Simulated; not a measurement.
# Hg, r2SCAN: a self-consistent calculation at fixed positions

Program: an electronic-structure code (development build), plane waves with its own PAW datasets. The cell is a known structure type with other elements put in, at an estimated volume. It was generated, and needn't be a real material.

## Input

Lengths are in Å, energies in eV and positions fractional. Keys for the starting density, mixing and convergence are left out.

```yaml
crystal:
  lattice:
    - [-1.995032, 1.995032, 1.645838]
    - [1.995032, -1.995032, 1.645838]
    - [1.995032, 1.995032, -1.645838]
  atoms:
    - { symbol: Hg, position: [0.0, 0.0, 0.0] }
kpoints:
  mp_grid: { grid: [7, 7, 6], shift: [0.5, 0.5, 0.5] }
magnetization:
  spin_polarized: false
scf:
  occupations: { method: gaussian, width: 0.1172 }
  lower_state_search: "off"
hamiltonian:
  pseudopotentials: { kind: paw }
  xc: r2scan
basis:
  ecutwfc: 500
```

## Result

- Free energy: -13827.8201 eV per cell, -13827.8201 eV per atom (its zero depends on the PAW datasets)
- Energy extrapolated to zero smearing: -13827.8191 eV per cell
- Valence electrons: 20
- k-points at the start of the run: 84
- Spin: not polarised

Electrons near each atom are the smooth valence density's integral over a sphere (radii in Å: Hg 1.40). The spheres may overlap, only waves up to 11 Å⁻¹ are summed, and the values aren't ionic charges.

| Atom | Electrons |
|---|---|
| Hg 1 | 18.53 |

Long-wave Fourier components of the smooth valence density, as its integral over the cell times exp(-iG·r), in electrons:

| h k l | d, Å | Re | Im |
|---|---|---|---|
| 1 -1 0 | 2.821 | 11.9 | 0.00 |
| 0 0 1 | 2.821 | 11.9 | 0.00 |
| 0 1 0 | 2.539 | 10.7 | 0.00 |
| 0 1 -1 | 2.539 | 10.7 | 0.00 |
| 1 0 0 | 2.539 | 10.7 | 0.00 |
| 1 0 -1 | 2.539 | 10.7 | 0.00 |
| 1 -1 -1 | 1.995 | 7.76 | 0.00 |
| 1 -1 1 | 1.995 | 7.76 | 0.00 |
| 1 1 -1 | 1.646 | 5.40 | 0.00 |
| 0 1 1 | 1.569 | 4.83 | 0.00 |
| 0 1 -2 | 1.569 | 4.83 | 0.00 |
| 1 0 1 | 1.569 | 4.83 | 0.00 |
| 1 0 -2 | 1.569 | 4.83 | 0.00 |
| 1 -2 0 | 1.569 | 4.83 | 0.00 |

This state isn't known to be the ground state.
